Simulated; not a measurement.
# Pb2Ti2O6, r2SCAN +U: a self-consistent calculation at fixed positions

Program: an electronic-structure code (development build), plane waves with its own PAW datasets. The cell matches entry 2107528 of the Crystallography Open Database, at 1.028 times its volume per atom.

## Input

Lengths are in Å, energies in eV and positions fractional. Keys for the starting density, mixing and convergence are left out.

```yaml
crystal:
  lattice:
    - [3.98662811, 0.0, 0.0]
    - [0.0, 3.98662811, 0.0]
    - [0.0, 0.0, 8.10606645]
  atoms:
    - { symbol: Pb, position: [0.0, 0.0, 0.0] }
    - { symbol: Pb, position: [0.0, 0.0, 0.5] }
    - { symbol: Ti, position: [0.5, 0.5, 0.2615] }
    - { symbol: Ti, position: [0.5, 0.5, 0.7615] }
    - { symbol: O, position: [0.5, 0.5, 0.0305] }
    - { symbol: O, position: [0.5, 0.5, 0.5305] }
    - { symbol: O, position: [0.5, 0.0, 0.2815] }
    - { symbol: O, position: [0.5, 0.0, 0.7815] }
    - { symbol: O, position: [0.0, 0.5, 0.2815] }
    - { symbol: O, position: [0.0, 0.5, 0.7815] }
kpoints:
  mp_grid: { grid: [5, 5, 3], shift: [0.5, 0.5, 0.5] }
magnetization:
  spin_polarized: true
scf:
  occupations: { method: fermi_dirac, width: 0.0932 }
hamiltonian:
  pseudopotentials: { kind: paw }
  xc: r2scan
  hubbard:
    projectors: all-electron-ortho-atomic
    sites: [{ species: Ti, l: d, u_eff: 1.57 }]
basis:
  ecutwfc: 500
```

## Result

- Free energy: -32268.8673 eV per cell, -3226.8867 eV per atom (its zero depends on the PAW datasets)
- Energy extrapolated to zero smearing: -32268.8673 eV per cell
- Valence electrons: 88
- k-points at the start of the run: 12
- Spin: collinear, with every site's spin moment under 0.01 μB

Electrons near each atom are the smooth valence density's integral over a sphere (radii in Å: Pb 1.40, Ti 1.40, O 0.95). The spheres may overlap, only waves up to 11 Å⁻¹ are summed, and the values aren't ionic charges.

| Atom | Electrons |
|---|---|
| Pb 1 | 11.75 |
| Pb 2 | 11.75 |
| Ti 3 | 11.62 |
| Ti 4 | 11.62 |
| O 5 | 5.71 |
| O 6 | 5.71 |
| O 7 | 5.72 |
| O 8 | 5.72 |
| O 9 | 5.72 |
| O 10 | 5.72 |

Long-wave Fourier components of the smooth valence density, as its integral over the cell times exp(-iG·r), in electrons:

| h k l | d, Å | Re | Im |
|---|---|---|---|
| 0 0 2 | 4.053 | -7.63 | 6.52 |
| 0 1 0 | 3.987 | -8.63 | 0.00 |
| 1 0 0 | 3.987 | -8.63 | 0.00 |
| 0 1 2 | 2.842 | 19.4 | 1.32 |
| 0 1 -2 | 2.842 | 19.4 | -1.32 |
| 1 0 2 | 2.842 | 19.4 | 1.32 |
| 1 0 -2 | 2.842 | 19.4 | -1.32 |
| 1 1 0 | 2.819 | 18.7 | 0.00 |
| 1 -1 0 | 2.819 | 18.7 | 0.00 |
| 1 1 2 | 2.314 | 20.0 | -6.82 |
| 1 1 -2 | 2.314 | 20.0 | 6.82 |
| 1 -1 2 | 2.314 | 20.0 | -6.82 |
| 1 -1 -2 | 2.314 | 20.0 | 6.82 |
| 0 0 4 | 2.026 | 31.2 | -16.0 |

This state isn't known to be the ground state.
